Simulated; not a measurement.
# Pb, revPBE: a self-consistent calculation at fixed positions

Program: an electronic-structure code (development build), plane waves with its own PAW datasets. The system is an isolated atom, molecule or cluster in a periodic box.

## Input

Lengths are in Å, energies in eV and positions fractional. Keys for the starting density, mixing and convergence are left out.

```yaml
crystal:
  lattice:
    - [10.740904, 0.0, 0.0]
    - [0.0, 11.494438, 0.0]
    - [0.0, 0.0, 10.276436]
  atoms:
    - { symbol: Pb, position: [0.3916, 0.618243, 0.710125] }
kpoints:
  mp_grid: { grid: [1, 1, 1], shift: [0.0, 0.0, 0.0] }
magnetization:
  spin_polarized: false
scf:
  occupations: { method: fermi_dirac }
  lower_state_search: "off"
hamiltonian:
  pseudopotentials: { kind: paw }
  xc: revpbe
basis:
  ecutwfc: 420
```

## Result

- Free energy: -11914.4143 eV per cell, -11914.4143 eV per atom (its zero depends on the PAW datasets)
- Energy extrapolated to zero smearing: -11914.2233 eV per cell
- Valence electrons: 14
- k-points at the start of the run: 1
- Spin: not polarised

Electrons near each atom are the smooth valence density's integral over a sphere (radii in Å: Pb 1.40). The spheres may overlap, only waves up to 11 Å⁻¹ are summed, and the values aren't ionic charges.

| Atom | Electrons |
|---|---|
| Pb 1 | 11.85 |

Long-wave Fourier components of the smooth valence density, as its integral over the cell times exp(-iG·r), in electrons:

| h k l | d, Å | Re | Im |
|---|---|---|---|
| 0 1 0 | 11.494 | -9.75 | 8.96 |
| 1 0 0 | 10.741 | -10.2 | -8.27 |
| 0 0 1 | 10.276 | -3.24 | 12.7 |
| 1 1 0 | 7.848 | 12.4 | -0.77 |
| 1 -1 0 | 7.848 | 1.82 | 12.3 |
| 0 1 1 | 7.661 | -5.86 | -10.9 |
| 0 1 -1 | 7.661 | 10.4 | 6.77 |
| 1 0 1 | 7.425 | 9.88 | -7.35 |
| 1 0 -1 | 7.425 | -5.14 | 11.2 |
| 1 1 1 | 6.237 | -2.20 | 11.5 |
| 1 1 -1 | 6.237 | -3.60 | -11.2 |
| 1 -1 1 | 6.237 | -11.7 | -1.21 |
| 1 -1 -1 | 6.237 | 10.8 | -4.53 |
| 0 2 0 | 5.747 | 0.97 | -11.3 |

This state isn't known to be the ground state.
